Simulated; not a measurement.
# F6MnHf, r2SCAN +U with spin-orbit coupling: a self-consistent calculation at fixed positions

Program: an electronic-structure code (development build), plane waves with its own PAW datasets. The cell is a known structure type with other elements put in, at an estimated volume. It was generated, and needn't be a real material.

## Input

Lengths are in Å, energies in eV and positions fractional. Keys for the starting density, mixing and convergence are left out.

```yaml
crystal:
  lattice:
    - [0.0, 4.069185, 4.069185]
    - [4.069185, 0.0, 4.069185]
    - [4.069185, 4.069185, 0.0]
  atoms:
    - { symbol: F, position: [0.24491, 0.24491, 0.75509] }
    - { symbol: F, position: [0.75509, 0.75509, 0.24491] }
    - { symbol: F, position: [0.75509, 0.24491, 0.24491] }
    - { symbol: F, position: [0.24491, 0.75509, 0.75509] }
    - { symbol: F, position: [0.24491, 0.75509, 0.24491] }
    - { symbol: F, position: [0.75509, 0.24491, 0.75509] }
    - { symbol: Mn, position: [0.5, 0.5, 0.5], spin: 4.5, spin_axis: [0.70711, 0.70711, 0.0] }
    - { symbol: Hf, position: [0.0, 0.0, 0.0] }
kpoints:
  mp_grid: { grid: [4, 4, 4], shift: [0.0, 0.0, 0.0] }
magnetization:
  noncollinear: true
  spin_orbit: true
scf:
  occupations: { method: fermi_dirac }
hamiltonian:
  pseudopotentials: { kind: paw_fr }
  xc: r2scan
  hubbard:
    projectors: all-electron-ortho-atomic
    sites: [{ species: Mn, l: d, u_eff: 6.6 }]
basis:
  ecutwfc: 500
```

## Result

- Free energy: -24479.6475 eV per cell, -3059.9559 eV per atom (its zero depends on the PAW datasets)
- Energy extrapolated to zero smearing: -24479.6475 eV per cell
- Valence electrons: 83
- k-points at the start of the run: 18
- Spin: spinor wavefunctions
- Total spin moment of the cell: about (3.5, 3.5, 0.0) μB

Electrons near each atom are the smooth valence density's integral over a sphere (radii in Å: F 0.96, Mn 1.40, Hf 1.40). The spheres may overlap, only waves up to 11 Å⁻¹ are summed, and the values aren't ionic charges. The spin moments are the program's own, under a smooth weight round each atom that overlaps its neighbours', so an atom can show some of a neighbour's spin and they needn't add up to the total.

| Atom | Electrons | Spin moment (x, y, z), μB |
|---|---|---|
| F 1 | 6.80 | 0.11, 0.11, 0.00 |
| F 2 | 6.80 | 0.11, 0.11, 0.00 |
| F 3 | 6.80 | 0.11, 0.11, 0.00 |
| F 4 | 6.80 | 0.11, 0.11, 0.00 |
| F 5 | 6.80 | 0.11, 0.11, 0.00 |
| F 6 | 6.80 | 0.11, 0.11, 0.00 |
| Mn 7 | 14.14 | 3.12, 3.12, 0.00 |
| Hf 8 | 24.49 | 0.01, 0.01, 0.00 |

Eigenvalues of the Hubbard occupation matrices (spin and orbital together):

- Mn 7 3d: 0.01 0.01 0.01 0.05 0.05 0.99 0.99 1.00 1.00 1.00

Long-wave Fourier components of the smooth valence density, as its integral over the cell times exp(-iG·r), in electrons:

| h k l | d, Å | Re | Im |
|---|---|---|---|
| 0 0 1 | 4.699 | 10.1 | 0.00 |
| 0 1 0 | 4.699 | 10.1 | 0.00 |
| 1 0 0 | 4.699 | 10.1 | 0.00 |
| 1 1 1 | 4.699 | 10.1 | 0.00 |
| 0 1 1 | 4.069 | 44.3 | 0.00 |
| 1 0 1 | 4.069 | 44.3 | 0.00 |
| 1 1 0 | 4.069 | 44.3 | 0.00 |
| 1 2 1 | 2.877 | 16.1 | 0.00 |
| 2 1 1 | 2.877 | 16.1 | 0.00 |
| 0 1 -1 | 2.877 | 16.1 | 0.00 |
| 1 0 -1 | 2.877 | 16.1 | 0.00 |
| 1 1 2 | 2.877 | 16.1 | 0.00 |
| 1 -1 0 | 2.877 | 16.1 | 0.00 |
| 1 2 2 | 2.454 | 5.57 | 0.00 |

This state isn't known to be the ground state.
